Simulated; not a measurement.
# Cu2As2Li4, r2SCAN: a self-consistent calculation at fixed positions

Program: an electronic-structure code (development build), plane waves with its own PAW datasets. The cell is a known structure type with other elements put in, at an estimated volume. It was generated, and needn't be a real material.

## Input

Lengths are in Å, energies in eV and positions fractional. Keys for the starting density, mixing and convergence are left out.

```yaml
crystal:
  lattice:
    - [4.172151, 0.0, 0.0]
    - [-2.086075, 3.613191, 0.0]
    - [0.0, 0.0, 7.944823]
  atoms:
    - { symbol: Cu, position: [0.0, 0.0, 0.25] }
    - { symbol: Cu, position: [0.0, 0.0, 0.75] }
    - { symbol: As, position: [0.6667, 0.3333, 0.25] }
    - { symbol: As, position: [0.3334, 0.6667, 0.75] }
    - { symbol: Li, position: [0.6667, 0.3333, 0.5846] }
    - { symbol: Li, position: [0.3334, 0.6667, 0.0846] }
    - { symbol: Li, position: [0.6667, 0.3333, 0.9154] }
    - { symbol: Li, position: [0.3333, 0.6666, 0.4154] }
kpoints:
  mp_grid: { grid: [5, 5, 3], shift: [0.0, 0.0, 0.5] }
magnetization:
  spin_polarized: false
scf:
  occupations: { method: fermi_dirac }
  lower_state_search: "off"
hamiltonian:
  pseudopotentials: { kind: paw }
  xc: r2scan
basis:
  ecutwfc: 500
```

## Result

- Free energy: -23816.8414 eV per cell, -2977.1052 eV per atom (its zero depends on the PAW datasets)
- Energy extrapolated to zero smearing: -23816.8216 eV per cell
- Valence electrons: 80
- k-points at the start of the run: 38
- Spin: not polarised

Electrons near each atom are the smooth valence density's integral over a sphere (radii in Å: Cu 1.40, As 1.40, Li 1.40). The spheres may overlap, only waves up to 11 Å⁻¹ are summed, and the values aren't ionic charges.

| Atom | Electrons |
|---|---|
| Cu 1 | 18.67 |
| Cu 2 | 18.67 |
| As 3 | 14.33 |
| As 4 | 14.33 |
| Li 5 | 2.79 |
| Li 6 | 2.79 |
| Li 7 | 2.79 |
| Li 8 | 2.79 |

Long-wave Fourier components of the smooth valence density, as the integral over the cell of the density times exp(-iG·r), in electrons:

| h k l | d, Å | Re | Im |
|---|---|---|---|
| 0 0 2 | 3.972 | -51.9 | 0.00 |
| 0 1 0 | 3.613 | 16.0 | 0.00 |
| 1 0 0 | 3.613 | 16.0 | 0.00 |
| 1 -1 0 | 3.613 | 16.0 | 0.00 |
| 0 1 1 | 3.289 | -15.2 | 0.00 |
| 0 1 -1 | 3.289 | 15.2 | 0.00 |
| 1 0 1 | 3.289 | 15.2 | 0.00 |
| 1 0 -1 | 3.289 | -15.2 | 0.01 |
| 1 -1 1 | 3.289 | -15.2 | 0.00 |
| 1 -1 -1 | 3.289 | 15.2 | 0.00 |
| 0 1 2 | 2.673 | -20.0 | 0.00 |
| 0 1 -2 | 2.673 | -20.0 | 0.00 |
| 1 0 2 | 2.673 | -20.0 | 0.00 |
| 1 0 -2 | 2.673 | -20.0 | 0.00 |

This state isn't known to be the ground state.
